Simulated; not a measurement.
# NaAs11Zr2Pd, PBE: a self-consistent calculation at fixed positions

Program: an electronic-structure code (development build), plane waves with its own PAW datasets. The cell is a slab in vacuum. It was generated, and needn't be a real material.

## Input

Lengths are in Å, energies in eV and positions fractional. Keys for the starting density, mixing and convergence are left out.

```yaml
crystal:
  lattice:
    - [6.895649, 0.0, 0.0]
    - [-1.975289, 6.515121, 0.0]
    - [0.0, 0.0, 17.474713]
  atoms:
    - { symbol: Na, position: [0.845591, 0.143013, 0.211815] }
    - { symbol: As, position: [0.446385, 0.531908, 0.359592] }
    - { symbol: As, position: [0.230484, 0.763537, 0.031197] }
    - { symbol: As, position: [0.173551, 0.892722, 0.454495] }
    - { symbol: As, position: [0.145698, 0.237652, 0.051586] }
    - { symbol: As, position: [0.529064, 0.045527, 0.349279] }
    - { symbol: Zr, position: [0.275621, 0.720148, 0.298385] }
    - { symbol: Zr, position: [0.44527, 0.556572, 0.081395] }
    - { symbol: Pd, position: [0.680645, 0.325064, 0.433694] }
    - { symbol: As, position: [0.222711, 0.485519, 0.201229] }
    - { symbol: As, position: [0.547135, 0.79572, 0.218991] }
    - { symbol: As, position: [0.957899, 0.521397, 0.35961] }
    - { symbol: As, position: [0.741851, 0.863124, 0.061542] }
    - { symbol: As, position: [0.098401, 0.934734, 0.252223] }
    - { symbol: As, position: [0.663992, 0.409788, 0.15575] }
kpoints:
  mp_grid: { grid: [3, 3, 1], shift: [0.5, 0.5, 0.0] }
magnetization:
  spin_polarized: false
scf:
  occupations: { method: fermi_dirac }
  lower_state_search: "off"
hamiltonian:
  pseudopotentials: { kind: paw }
  xc: pbe
basis:
  ecutwfc: 420
```

## Result

- Free energy: -70230.6263 eV per cell, -4682.0418 eV per atom (its zero depends on the PAW datasets)
- Energy extrapolated to zero smearing: -70230.3588 eV per cell
- Valence electrons: 216
- k-points at the start of the run: 5
- Spin: not polarised

Electrons near each atom are the smooth valence density's integral over a sphere (radii in Å: Na 1.40, As 1.40, Zr 1.40, Pd 1.40). The spheres may overlap, only waves up to 11 Å⁻¹ are summed, and the values aren't ionic charges.

| Atom | Electrons |
|---|---|
| Na 1 | 8.47 |
| As 2 | 14.00 |
| As 3 | 13.72 |
| As 4 | 13.53 |
| As 5 | 13.70 |
| As 6 | 13.91 |
| Zr 7 | 11.28 |
| Zr 8 | 10.51 |
| Pd 9 | 17.21 |
| As 10 | 14.22 |
| As 11 | 14.20 |
| As 12 | 13.94 |
| As 13 | 13.75 |
| As 14 | 13.95 |
| As 15 | 13.90 |

Long-wave Fourier components of the smooth valence density, as its integral over the cell times exp(-iG·r), in electrons:

| h k l | d, Å | Re | Im |
|---|---|---|---|
| 0 0 1 | 17.475 | 8.59 | -140 |
| 0 0 2 | 8.737 | -7.18 | 4.36 |
| 1 0 0 | 6.599 | -17.4 | -18.9 |
| 0 1 0 | 6.515 | -14.3 | 22.0 |
| 1 0 1 | 6.173 | -4.48 | 7.07 |
| 1 0 -1 | 6.173 | 12.8 | -24.2 |
| 0 1 1 | 6.105 | 14.8 | 24.4 |
| 0 1 -1 | 6.105 | -14.7 | -2.75 |
| 0 0 3 | 5.825 | 18.5 | -40.1 |
| 1 -1 0 | 5.503 | -16.9 | 7.39 |
| 1 0 2 | 5.266 | 8.85 | -4.92 |
| 1 0 -2 | 5.266 | 3.69 | 2.63 |
| 1 -1 1 | 5.249 | 46.1 | 53.1 |
| 1 -1 -1 | 5.249 | 20.0 | 27.9 |

This state isn't known to be the ground state.
